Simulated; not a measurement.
# Li2Er2S4, PBE +U: a self-consistent calculation at fixed positions

Program: an electronic-structure code (development build), plane waves with its own PAW datasets. The cell is a known structure type with other elements put in, at an estimated volume. It was generated, and needn't be a real material.

## Input

Lengths are in Å, energies in eV and positions fractional. Keys for the starting density, mixing and convergence are left out.

```yaml
crystal:
  lattice:
    - [1.91910863, 1.10800002, 6.55093184]
    - [-1.91910863, 3.32399195, 0.0]
    - [1.91910863, 5.53998388, -6.55093184]
  atoms:
    - { symbol: Li, position: [0.0, 0.0, 0.0], spin: 0.0 }
    - { symbol: Li, position: [0.5, 0.0, 0.5], spin: 0.0 }
    - { symbol: Er, position: [0.0, 0.5, 0.5], spin: 3.0 }
    - { symbol: Er, position: [0.5, 0.5, 0.0], spin: -3.0 }
    - { symbol: S, position: [0.48476, 0.24238, 0.75762], spin: 0.0 }
    - { symbol: S, position: [0.98476, 0.24238, 0.25762], spin: 0.0 }
    - { symbol: S, position: [0.01524, 0.75762, 0.74238], spin: 0.0 }
    - { symbol: S, position: [0.51524, 0.75762, 0.24238], spin: 0.0 }
kpoints:
  mp_grid: { grid: [3, 6, 3], shift: [0.0, 0.0, 0.5] }
magnetization:
  spin_polarized: true
scf:
  occupations: { method: gaussian, width: 0.083 }
hamiltonian:
  pseudopotentials: { kind: paw }
  xc: pbe
  hubbard:
    projectors: all-electron-ortho-atomic
    sites: [{ species: Er, l: f, u_eff: 5.86 }]
basis:
  ecutwfc: 420
```

## Result

- Free energy: -28205.0894 eV per cell, -3525.6362 eV per atom (its zero depends on the PAW datasets)
- Energy extrapolated to zero smearing: -28205.0894 eV per cell
- Valence electrons: 74
- k-points at the start of the run: 28 (the crystal's symmetry wasn't imposed)
- Spin: collinear
- Total spin moment of the cell: about 0.0 μB

Electrons near each atom are the smooth valence density's integral over a sphere (radii in Å: Li 1.40, Er 1.40, S 1.32). The spheres may overlap, only waves up to 11 Å⁻¹ are summed, and the values aren't ionic charges. The spin moments are the program's own, from other spheres that don't overlap.

| Atom | Electrons | Spin moment, μB |
|---|---|---|
| Li 1 | 2.38 | 0.00 |
| Li 2 | 2.38 | 0.00 |
| Er 3 | 19.90 | 2.98 |
| Er 4 | 19.90 | -2.98 |
| S 5 | 5.44 | 0.00 |
| S 6 | 5.44 | 0.00 |
| S 7 | 5.44 | 0.00 |
| S 8 | 5.44 | 0.00 |

Long-wave Fourier components of the smooth valence density, as its integral over the cell times exp(-iG·r), in electrons:

| h k l | d, Å | Re | Im |
|---|---|---|---|
| 1 0 -1 | 6.551 | -37.1 | 0.00 |
| 0 1 0 | 3.277 | -25.9 | 0.00 |
| 1 0 1 | 3.277 | -25.9 | 0.00 |
| 0 1 2 | 3.277 | -25.9 | 0.00 |
| 2 0 -2 | 3.276 | 22.2 | 0.00 |
| 0 0 2 | 3.149 | 21.6 | 0.00 |
| 1 -1 -1 | 3.149 | 21.6 | 0.00 |
| 1 1 1 | 3.149 | 21.6 | 0.00 |
| 1 1 -1 | 2.753 | 39.4 | 0.00 |
| 2 0 0 | 2.753 | 39.4 | 0.00 |
| 1 -1 -3 | 2.753 | 39.4 | 0.00 |
| 2 1 0 | 2.538 | -20.2 | 0.00 |
| 1 0 -3 | 2.538 | -20.2 | 0.00 |
| 2 -1 -2 | 2.538 | -20.2 | 0.00 |

This state isn't known to be the ground state. An open f shell has many self-consistent states, and a run often ends in a higher one.
